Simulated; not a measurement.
# Ba2Sb2Li2, a composed functional: a self-consistent calculation at fixed positions

Program: an electronic-structure code (development build), plane waves with its own PAW datasets. The cell is strained, with displaced atoms. It was generated, and needn't be a real material.

## Input

Lengths are in Å, energies in eV and positions fractional. Keys for the starting density, mixing and convergence are left out.

```yaml
crystal:
  lattice:
    - [4.887039, 0.00445, -0.004028]
    - [-2.439666, 4.254944, -0.010126]
    - [-0.007413, -0.025796, 9.036391]
  atoms:
    - { symbol: Ba, position: [0.957013, 0.967419, 0.027014] }
    - { symbol: Ba, position: [0.986415, 0.990297, 0.519457] }
    - { symbol: Sb, position: [0.588782, 0.328199, 0.263387] }
    - { symbol: Sb, position: [0.37069, 0.663966, 0.728814] }
    - { symbol: Li, position: [0.30662, 0.607671, 0.268798] }
    - { symbol: Li, position: [0.640794, 0.278408, 0.748554] }
kpoints:
  mp_grid: { grid: [3, 3, 1], shift: [0, 0, 0] }
magnetization:
  spin_polarized: false
scf:
  occupations: { method: fermi_dirac }
hamiltonian:
  pseudopotentials: { kind: paw }
  xc: { preset: r2scan0, exx: 0.108 }
basis:
  ecutwfc: 500
```

## Result

The hybrid ran on the mesh above. Its free energy and density were then corrected to a 4×4×2 mesh, by adding the change that an r2SCAN run showed between the two meshes.

- Free energy: -25343.8069 eV per cell, -4223.9678 eV per atom (its zero depends on the PAW datasets)
- Valence electrons: 56
- k-points at the start of the run: 5
- Spin: not polarised

Electrons near each atom are the smooth valence density's integral over a sphere (radii in Å: Ba 1.40, Sb 1.40, Li 1.40). The spheres may overlap, only waves up to 11 Å⁻¹ are summed, and the values aren't ionic charges.

| Atom | Electrons |
|---|---|
| Ba 1 | 7.33 |
| Ba 2 | 7.38 |
| Sb 3 | 13.27 |
| Sb 4 | 13.25 |
| Li 5 | 2.77 |
| Li 6 | 2.66 |

Long-wave Fourier components of the smooth valence density, as the integral over the cell of the density times exp(-iG·r), in electrons:

| h k l | d, Å | Re | Im |
|---|---|---|---|
| 0 0 1 | 9.036 | -3.51 | -0.45 |
| 0 0 2 | 4.518 | -16.3 | -4.02 |
| 0 1 0 | 4.257 | -2.45 | 0.41 |
| 1 0 0 | 4.242 | -8.92 | -0.66 |
| 1 -1 0 | 4.235 | 5.13 | 0.50 |
| 0 1 -1 | 3.860 | 16.4 | -0.50 |
| 1 0 -1 | 3.846 | -8.44 | 0.69 |
| 0 1 1 | 3.843 | -14.0 | 0.72 |
| 1 -1 1 | 3.837 | -17.0 | -3.61 |
| 1 0 1 | 3.833 | 11.7 | 2.64 |
| 1 -1 -1 | 3.833 | 17.9 | 2.61 |
| 0 1 -2 | 3.107 | 14.1 | 3.87 |
| 1 0 -2 | 3.099 | 24.0 | 4.85 |
| 1 -1 2 | 3.092 | 15.1 | -1.12 |

This state isn't known to be the ground state.
